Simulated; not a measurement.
# EuGe2Pd2, PBE: a self-consistent calculation at fixed positions

Program: an electronic-structure code (development build), plane waves with its own PAW datasets. The cell is a known structure type with other elements put in, then strained and with its atoms displaced. It was generated, and needn't be a real material.

## Input

Lengths are in Å, energies in eV and positions fractional. Keys for the starting density, mixing and convergence are left out.

```yaml
crystal:
  lattice:
    - [2.137165, 3.710518, 0.014199]
    - [-2.189138, 3.740525, 0.005024]
    - [0.015937, 0.019278, 7.532212]
  atoms:
    - { symbol: Eu, position: [0.959907, 0.973743, 0.942492] }
    - { symbol: Ge, position: [0.334011, 0.319278, 0.246284] }
    - { symbol: Ge, position: [0.701671, 0.625638, 0.734878] }
    - { symbol: Pd, position: [0.287318, 0.344999, 0.660886] }
    - { symbol: Pd, position: [0.61559, 0.615095, 0.41372] }
kpoints:
  mp_grid: { grid: [5, 5, 3], shift: [0.0, 0.0, 0.0] }
magnetization:
  spin_polarized: false
scf:
  occupations: { method: fermi_dirac }
  lower_state_search: "off"
hamiltonian:
  pseudopotentials: { kind: paw }
  xc: pbe
basis:
  ecutwfc: 420
```

## Result

- Free energy: -31296.7621 eV per cell, -6259.3524 eV per atom (its zero depends on the PAW datasets)
- Energy extrapolated to zero smearing: -31296.3089 eV per cell
- Valence electrons: 81
- k-points at the start of the run: 38
- Spin: not polarised

Electrons near each atom are the smooth valence density's integral over a sphere (radii in Å: Eu 1.40, Ge 1.40, Pd 1.40). The spheres may overlap, only waves up to 11 Å⁻¹ are summed, and the values aren't ionic charges.

| Atom | Electrons |
|---|---|
| Eu 1 | 14.73 |
| Ge 2 | 12.64 |
| Ge 3 | 13.31 |
| Pd 4 | 17.32 |
| Pd 5 | 17.13 |

Long-wave Fourier components of the smooth valence density, as its integral over the cell times exp(-iG·r), in electrons:

| h k l | d, Å | Re | Im |
|---|---|---|---|
| 0 0 1 | 7.532 | -9.96 | 10.9 |
| 0 0 2 | 3.766 | -12.5 | 4.95 |
| 0 1 0 | 3.764 | -18.7 | -2.44 |
| 1 1 0 | 3.725 | -8.23 | 0.47 |
| 1 0 0 | 3.719 | -10.8 | -0.30 |
| 0 1 -1 | 3.368 | 26.1 | -0.57 |
| 0 1 1 | 3.365 | 18.2 | -1.28 |
| 1 1 1 | 3.346 | 13.9 | 7.22 |
| 1 0 1 | 3.343 | 14.4 | 8.75 |
| 1 1 -1 | 3.332 | 10.8 | 14.3 |
| 1 0 -1 | 3.326 | 23.8 | -7.42 |
| 0 1 -2 | 2.664 | 29.3 | 4.56 |
| 0 1 2 | 2.661 | 1.25 | 15.3 |
| 1 1 2 | 2.655 | 31.4 | 8.53 |

This state isn't known to be the ground state.
